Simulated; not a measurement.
# SrVLi3, HSE06: a self-consistent calculation at fixed positions

Program: an electronic-structure code (development build), plane waves with its own PAW datasets. The cell is a known structure type with other elements put in, at an estimated volume. It was generated, and needn't be a real material.

## Input

Lengths are in Å, energies in eV and positions fractional. Keys for the starting density, mixing and convergence are left out.

```yaml
crystal:
  lattice:
    - [4.220759, 0.0, 0.0]
    - [0.0, 4.220759, 0.0]
    - [0.0, 0.0, 4.220759]
  atoms:
    - { symbol: Sr, position: [0.0, 0.0, 0.0] }
    - { symbol: V, position: [0.5, 0.5, 0.5] }
    - { symbol: Li, position: [0.0, 0.5, 0.5] }
    - { symbol: Li, position: [0.5, 0.0, 0.5] }
    - { symbol: Li, position: [0.5, 0.5, 0.0] }
kpoints:
  mp_grid: { grid: [3, 3, 3], shift: [0, 0, 0] }
magnetization:
  spin_polarized: false
scf:
  occupations: { method: fermi_dirac }
hamiltonian:
  pseudopotentials: { kind: paw }
  xc: hse06
basis:
  ecutwfc: 420
```

## Result

The hybrid ran on the mesh above. Its free energy and density were then corrected to a 4×4×4 mesh, by adding the change that a PBE run showed between the two meshes.

- Free energy: -7063.8790 eV per cell, -1412.7758 eV per atom (its zero depends on the PAW datasets)
- Valence electrons: 32
- k-points at the start of the run: 4
- Spin: not polarised

Electrons near each atom are the smooth valence density's integral over a sphere (radii in Å: Sr 1.40, V 1.40, Li 1.40). The spheres may overlap, only waves up to 11 Å⁻¹ are summed, and the values aren't ionic charges.

| Atom | Electrons |
|---|---|
| Sr 1 | 8.14 |
| V 2 | 12.35 |
| Li 3 | 3.43 |
| Li 4 | 3.43 |
| Li 5 | 3.43 |

Long-wave Fourier components of the smooth valence density, as its integral over the cell times exp(-iG·r), in electrons:

| h k l | d, Å | Re | Im |
|---|---|---|---|
| 0 0 1 | 4.221 | -6.03 | 0.00 |
| 0 1 0 | 4.221 | -6.03 | 0.00 |
| 1 0 0 | 4.221 | -6.03 | 0.00 |
| 0 1 1 | 2.985 | 11.1 | 0.00 |
| 0 1 -1 | 2.985 | 11.1 | 0.00 |
| 1 0 1 | 2.985 | 11.1 | 0.00 |
| 1 0 -1 | 2.985 | 11.1 | 0.00 |
| 1 1 0 | 2.985 | 11.1 | 0.00 |
| 1 -1 0 | 2.985 | 11.1 | 0.00 |
| 1 1 1 | 2.437 | 1.22 | 0.00 |
| 1 1 -1 | 2.437 | 1.22 | 0.00 |
| 1 -1 1 | 2.437 | 1.22 | 0.00 |
| 1 -1 -1 | 2.437 | 1.22 | 0.00 |
| 0 0 2 | 2.110 | 13.1 | 0.00 |

This state isn't known to be the ground state.
